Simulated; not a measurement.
# KCa4P3, PBE: a self-consistent calculation at fixed positions

Program: an electronic-structure code (development build), plane waves with its own PAW datasets. The cell is a known structure type with other elements put in, at an estimated volume. It was generated, and needn't be a real material.

## Input

Lengths are in Å, energies in eV and positions fractional. Keys for the starting density, mixing and convergence are left out.

```yaml
crystal:
  lattice:
    - [4.421551, 0.0, 0.0]
    - [-2.210776, 3.829177, 0.0]
    - [0.0, -2.552781, 12.454175]
  atoms:
    - { symbol: K, position: [0.5, 0.0, 0.5] }
    - { symbol: Ca, position: [0.30324, 0.60648, 0.90972] }
    - { symbol: Ca, position: [0.69676, 0.39352, 0.09028] }
    - { symbol: Ca, position: [0.08656, 0.17312, 0.25968] }
    - { symbol: Ca, position: [0.91344, 0.82688, 0.74032] }
    - { symbol: P, position: [0.23407, 0.46814, 0.70221] }
    - { symbol: P, position: [0.76593, 0.53186, 0.29779] }
    - { symbol: P, position: [0.0, 0.0, 0.0] }
kpoints:
  mp_grid: { grid: [5, 5, 2], shift: [0.0, 0.5, 0.0] }
magnetization:
  spin_polarized: false
scf:
  occupations: { method: methfessel_paxton, width: 0.081 }
  lower_state_search: "off"
hamiltonian:
  pseudopotentials: { kind: paw }
  xc: pbe
basis:
  ecutwfc: 420
```

## Result

- Free energy: -11078.2192 eV per cell, -1384.7774 eV per atom (its zero depends on the PAW datasets)
- Energy extrapolated to zero smearing: -11078.2192 eV per cell
- Valence electrons: 64
- k-points at the start of the run: 18
- Spin: not polarised

Electrons near each atom are the smooth valence density's integral over a sphere (radii in Å: K 1.40, Ca 1.40, P 1.39). The spheres may overlap, only waves up to 11 Å⁻¹ are summed, and the values aren't ionic charges.

| Atom | Electrons |
|---|---|
| K 1 | 7.82 |
| Ca 2 | 8.67 |
| Ca 3 | 8.67 |
| Ca 4 | 8.69 |
| Ca 5 | 8.69 |
| P 6 | 4.67 |
| P 7 | 4.67 |
| P 8 | 4.66 |

Long-wave Fourier components of the smooth valence density, as its integral over the cell times exp(-iG·r), in electrons:

| h k l | d, Å | Re | Im |
|---|---|---|---|
| 0 0 1 | 12.454 | 8.24 | 0.00 |
| 0 0 2 | 6.227 | -5.02 | 0.00 |
| 0 0 3 | 4.151 | 2.64 | 0.00 |
| 0 1 -1 | 3.809 | 4.34 | 0.00 |
| 1 -1 0 | 3.809 | 4.34 | 0.00 |
| 1 0 0 | 3.809 | 4.34 | 0.00 |
| 0 1 0 | 3.751 | -1.04 | 0.00 |
| 1 0 -1 | 3.751 | -1.03 | 0.00 |
| 1 -1 1 | 3.751 | -1.03 | 0.00 |
| 0 1 -2 | 3.543 | 9.01 | 0.00 |
| 1 -1 -1 | 3.543 | 9.02 | 0.00 |
| 1 0 1 | 3.543 | 9.02 | 0.00 |
| 0 1 1 | 3.408 | -24.6 | 0.00 |
| 1 0 -2 | 3.408 | -24.6 | 0.00 |

This state isn't known to be the ground state.
